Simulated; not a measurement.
# Au2Ba2Sb2, r2SCAN: a self-consistent calculation at fixed positions

Program: an electronic-structure code (development build), plane waves with its own PAW datasets. The cell is strained, with displaced atoms. It was generated, and needn't be a real material.

## Input

Lengths are in Å, energies in eV and positions fractional. Keys for the starting density, mixing and convergence are left out.

```yaml
crystal:
  lattice:
    - [4.729402, -0.030582, -0.036223]
    - [-2.391186, 4.299767, 0.066993]
    - [-0.070965, 0.110579, 9.479713]
  atoms:
    - { symbol: Au, position: [0.984887, 0.957966, 0.00973] }
    - { symbol: Au, position: [0.97558, 0.000688, 0.504683] }
    - { symbol: Ba, position: [0.349561, 0.696479, 0.27059] }
    - { symbol: Ba, position: [0.652065, 0.333087, 0.750349] }
    - { symbol: Sb, position: [0.344138, 0.675115, 0.740055] }
    - { symbol: Sb, position: [0.702074, 0.358349, 0.255691] }
kpoints:
  mp_grid: { grid: [5, 4, 2], shift: [0.5, 0.0, 0.0] }
magnetization:
  spin_polarized: false
scf:
  occupations: { method: fermi_dirac }
  lower_state_search: "off"
hamiltonian:
  pseudopotentials: { kind: paw }
  xc: r2scan
basis:
  ecutwfc: 500
```

## Result

- Free energy: -51251.1587 eV per cell, -8541.8598 eV per atom (its zero depends on the PAW datasets)
- Energy extrapolated to zero smearing: -51251.1158 eV per cell
- Valence electrons: 88
- k-points at the start of the run: 22
- Spin: not polarised

Electrons near each atom are the smooth valence density's integral over a sphere (radii in Å: Au 1.40, Ba 1.40, Sb 1.40). The spheres may overlap, only waves up to 11 Å⁻¹ are summed, and the values aren't ionic charges.

| Atom | Electrons |
|---|---|
| Au 1 | 17.69 |
| Au 2 | 17.70 |
| Ba 3 | 7.61 |
| Ba 4 | 7.60 |
| Sb 5 | 13.29 |
| Sb 6 | 13.29 |

Long-wave Fourier components of the smooth valence density, as the integral over the cell of the density times exp(-iG·r), in electrons:

| h k l | d, Å | Re | Im |
|---|---|---|---|
| 0 0 1 | 9.477 | -2.52 | -0.52 |
| 0 0 2 | 4.739 | -4.89 | -1.82 |
| 0 1 0 | 4.283 | 12.5 | 5.56 |
| 1 -1 0 | 4.162 | 12.1 | -0.16 |
| 1 0 0 | 4.118 | 13.4 | 5.03 |
| 0 1 1 | 3.937 | -8.33 | 3.46 |
| 0 1 -1 | 3.870 | 8.84 | 2.24 |
| 1 -1 -1 | 3.845 | 10.7 | -6.40 |
| 1 0 -1 | 3.780 | -10.0 | 3.04 |
| 1 -1 1 | 3.777 | -8.98 | -4.31 |
| 1 0 1 | 3.774 | 11.9 | -3.29 |
| 0 1 2 | 3.214 | 38.7 | -0.46 |
| 1 -1 -2 | 3.165 | 36.8 | 2.48 |
| 0 0 3 | 3.159 | 4.04 | -1.35 |

This state isn't known to be the ground state.
